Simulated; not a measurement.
# TeCu2Na2O5, RPBE: a self-consistent calculation at fixed positions

Program: an electronic-structure code (development build), plane waves with its own PAW datasets. The cell is a crystal's, with a point defect. It was generated, and needn't be a real material.

## Input

Lengths are in Å, energies in eV and positions fractional. Keys for the starting density, mixing and convergence are left out.

```yaml
crystal:
  lattice:
    - [2.747082, 4.254844, -0.129497]
    - [2.884683, -4.345349, 0.018123]
    - [2.465596, 0.054576, -5.41265]
  atoms:
    - { symbol: Te, position: [0.989198, 0.986548, 0.9771] }
    - { symbol: Cu, position: [0.660745, 0.339216, 0.995684] }
    - { symbol: Cu, position: [0.327875, 0.648003, 0.011819] }
    - { symbol: Na, position: [0.159669, 0.803967, 0.506565] }
    - { symbol: Na, position: [0.827246, 0.217341, 0.491009] }
    - { symbol: O, position: [0.375857, 0.044711, 0.788581] }
    - { symbol: O, position: [0.981805, 0.655989, 0.185867] }
    - { symbol: O, position: [0.628003, 0.962315, 0.227517] }
    - { symbol: O, position: [0.035099, 0.368519, 0.773235] }
    - { symbol: O, position: [0.238123, 0.242187, 0.181892] }
kpoints:
  mp_grid: { grid: [4, 4, 4], shift: [0.0, 0.5, 0.5] }
magnetization:
  spin_polarized: false
scf:
  occupations: { method: fermi_dirac }
  lower_state_search: "off"
hamiltonian:
  pseudopotentials: { kind: paw }
  xc: rpbe
basis:
  ecutwfc: 420
```

## Result

- Free energy: -26069.2199 eV per cell, -2606.9220 eV per atom (its zero depends on the PAW datasets)
- Energy extrapolated to zero smearing: -26069.1188 eV per cell
- Valence electrons: 102
- k-points at the start of the run: 32
- Spin: not polarised

Electrons near each atom are the smooth valence density's integral over a sphere (radii in Å: Te 1.40, Cu 1.40, Na 1.40, O 0.95). The spheres may overlap, only waves up to 11 Å⁻¹ are summed, and the values aren't ionic charges.

| Atom | Electrons |
|---|---|
| Te 1 | 14.99 |
| Cu 2 | 18.83 |
| Cu 3 | 19.00 |
| Na 4 | 8.47 |
| Na 5 | 8.52 |
| O 6 | 5.77 |
| O 7 | 5.82 |
| O 8 | 5.69 |
| O 9 | 5.71 |
| O 10 | 5.66 |

Long-wave Fourier components of the smooth valence density, as its integral over the cell times exp(-iG·r), in electrons:

| h k l | d, Å | Re | Im |
|---|---|---|---|
| 0 0 1 | 5.360 | 38.7 | -3.88 |
| 0 1 0 | 4.456 | 1.19 | -5.03 |
| 1 -1 0 | 4.296 | -17.9 | -1.26 |
| 1 0 0 | 4.288 | 6.06 | -5.12 |
| 0 1 1 | 4.270 | -4.37 | 0.28 |
| 1 0 1 | 4.233 | -7.46 | -0.56 |
| 1 -1 1 | 3.412 | 8.70 | -3.25 |
| 1 -1 -1 | 3.296 | 4.21 | 2.10 |
| 0 1 -1 | 2.943 | -15.8 | -1.26 |
| 1 0 -1 | 2.857 | -13.5 | -3.47 |
| 1 1 1 | 2.813 | 28.0 | 7.72 |
| 1 0 2 | 2.808 | -5.11 | 3.96 |
| 0 1 2 | 2.785 | -3.13 | 7.96 |
| 0 0 2 | 2.680 | 30.6 | -2.69 |

This state isn't known to be the ground state.
